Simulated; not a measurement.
# Tl4O2Si2Se2Zr2, r2SCAN: a self-consistent calculation at fixed positions

Program: an electronic-structure code (development build), plane waves with its own PAW datasets. The cell is a stack of two films. It was generated, and needn't be a real material.

## Input

Lengths are in Å, energies in eV and positions fractional. Keys for the starting density, mixing and convergence are left out.

```yaml
crystal:
  lattice:
    - [3.582918, 0.0509, 0.01652]
    - [-0.727014, 10.864863, -0.045004]
    - [0.033109, -0.026914, 7.259905]
  atoms:
    - { symbol: Tl, position: [0.005326, 0.99923, 0.155546] }
    - { symbol: Tl, position: [0.659882, 0.264596, 0.354664] }
    - { symbol: Tl, position: [0.761756, 0.498332, 0.090131] }
    - { symbol: Tl, position: [0.874613, 0.73669, 0.373131] }
    - { symbol: O, position: [0.142798, 0.38809, 0.177653] }
    - { symbol: O, position: [0.440329, 0.885584, 0.21038] }
    - { symbol: Si, position: [0.53016, 0.801676, 0.862616] }
    - { symbol: Si, position: [0.110874, 0.878791, 0.71657] }
    - { symbol: Se, position: [0.635335, 0.567514, 0.534835] }
    - { symbol: Se, position: [0.054801, 0.27517, 0.6761] }
    - { symbol: Zr, position: [0.629206, 0.101344, 0.847795] }
    - { symbol: Zr, position: [0.055025, 0.574394, 0.790005] }
kpoints:
  mp_grid: { grid: [5, 2, 3], shift: [0.0, 0.0, 0.5] }
magnetization:
  spin_polarized: false
scf:
  occupations: { method: fermi_dirac }
  lower_state_search: "off"
hamiltonian:
  pseudopotentials: { kind: paw }
  xc: r2scan
total_charge: -1
basis:
  ecutwfc: 500
```

## Result

- Free energy: -67581.4162 eV per cell, -5631.7847 eV per atom (its zero depends on the PAW datasets)
- Energy extrapolated to zero smearing: -67581.3229 eV per cell
- Valence electrons: 129
- k-points at the start of the run: 16
- Spin: not polarised

Electrons near each atom are the smooth valence density's integral over a sphere (radii in Å: Tl 1.40, O 0.95, Si 1.40, Se 1.40, Zr 1.40). The spheres may overlap, only waves up to 11 Å⁻¹ are summed, and the values aren't ionic charges.

| Atom | Electrons |
|---|---|
| Tl 1 | 11.44 |
| Tl 2 | 11.28 |
| Tl 3 | 11.62 |
| Tl 4 | 11.46 |
| O 5 | 5.64 |
| O 6 | 5.59 |
| Si 7 | 3.48 |
| Si 8 | 3.51 |
| Se 9 | 15.51 |
| Se 10 | 15.10 |
| Zr 11 | 9.84 |
| Zr 12 | 10.17 |

Long-wave Fourier components of the smooth valence density, as its integral over the cell times exp(-iG·r), in electrons:

| h k l | d, Å | Re | Im |
|---|---|---|---|
| 0 1 0 | 10.874 | -16.0 | -4.53 |
| 0 0 1 | 7.260 | -6.16 | -3.01 |
| 0 1 -1 | 6.059 | 6.36 | 4.18 |
| 0 1 1 | 6.016 | 20.9 | -8.06 |
| 0 2 0 | 5.437 | 4.07 | -6.66 |
| 0 2 -1 | 4.368 | 6.04 | 9.87 |
| 0 2 1 | 4.336 | 42.5 | 1.69 |
| 0 0 2 | 3.630 | -16.0 | -9.02 |
| 0 3 0 | 3.625 | 0.11 | 22.9 |
| 1 0 0 | 3.578 | 13.6 | 21.7 |
| 1 -1 0 | 3.453 | 1.44 | -5.37 |
| 0 1 -2 | 3.451 | -6.14 | 1.84 |
| 0 1 2 | 3.435 | -20.6 | 17.8 |
| 1 1 0 | 3.347 | -5.53 | -14.2 |

This state isn't known to be the ground state.
